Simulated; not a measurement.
# O5La4, PBE: a self-consistent calculation at fixed positions

Program: an electronic-structure code (development build), plane waves with its own PAW datasets. The system is an isolated atom, molecule or cluster in a periodic box.

## Input

Lengths are in Å, energies in eV and positions fractional. Keys for the starting density, mixing and convergence are left out.

```yaml
crystal:
  lattice:
    - [13.597936, 0.0, 0.0]
    - [0.0, 11.771072, 0.0]
    - [0.0, 0.0, 10.597055]
  atoms:
    - { symbol: O, position: [0.429064107, 0.483124562, 0.534039936] }
    - { symbol: La, position: [0.288735738, 0.454218589, 0.649729196] }
    - { symbol: La, position: [0.583477233, 0.432986472, 0.629802317] }
    - { symbol: La, position: [0.41811457, 0.37168783, 0.350270804] }
    - { symbol: O, position: [0.570654908, 0.315335694, 0.44500908] }
    - { symbol: O, position: [0.272970772, 0.331431951, 0.473332286] }
    - { symbol: O, position: [0.588526118, 0.635235027, 0.591845812] }
    - { symbol: La, position: [0.437439779, 0.684664306, 0.498280939] }
    - { symbol: O, position: [0.727029228, 0.464222739, 0.512525431] }
kpoints:
  mp_grid: { grid: [1, 1, 1], shift: [0.0, 0.0, 0.0] }
magnetization:
  spin_polarized: false
scf:
  occupations: { method: fermi_dirac, width: 0.0917 }
  lower_state_search: "off"
hamiltonian:
  pseudopotentials: { kind: paw }
  xc: pbe
basis:
  ecutwfc: 420
```

## Result

- Free energy: -27837.8003 eV per cell, -3093.0889 eV per atom (its zero depends on the PAW datasets)
- Energy extrapolated to zero smearing: -27837.6589 eV per cell
- Valence electrons: 74
- k-points at the start of the run: 1
- Spin: not polarised

Electrons near each atom are the smooth valence density's integral over a sphere (radii in Å: O 0.95, La 1.40). The spheres may overlap, only waves up to 11 Å⁻¹ are summed, and the values aren't ionic charges.

| Atom | Electrons |
|---|---|
| O 1 | 5.69 |
| La 2 | 8.21 |
| La 3 | 8.28 |
| La 4 | 8.23 |
| O 5 | 5.48 |
| O 6 | 5.50 |
| O 7 | 5.48 |
| La 8 | 8.20 |
| O 9 | 5.35 |

Long-wave Fourier components of the smooth valence density, as its integral over the cell times exp(-iG·r), in electrons:

| h k l | d, Å | Re | Im |
|---|---|---|---|
| 1 0 0 | 13.598 | -47.1 | -10.0 |
| 0 1 0 | 11.771 | -51.0 | -13.2 |
| 0 0 1 | 10.597 | -57.2 | 8.91 |
| 1 1 0 | 8.900 | 26.1 | 9.96 |
| 1 -1 0 | 8.900 | 35.8 | 0.96 |
| 1 0 1 | 8.359 | 34.9 | 2.19 |
| 1 0 -1 | 8.359 | 37.8 | 8.77 |
| 0 1 1 | 7.876 | 32.8 | -1.82 |
| 0 1 -1 | 7.876 | 44.1 | 18.7 |
| 1 1 1 | 6.815 | -15.1 | 1.71 |
| 1 1 -1 | 6.815 | -25.8 | -8.48 |
| 1 -1 1 | 6.815 | -31.4 | 3.67 |
| 1 -1 -1 | 6.815 | -20.8 | -4.58 |
| 2 0 0 | 6.799 | 5.47 | 4.63 |

This state isn't known to be the ground state.
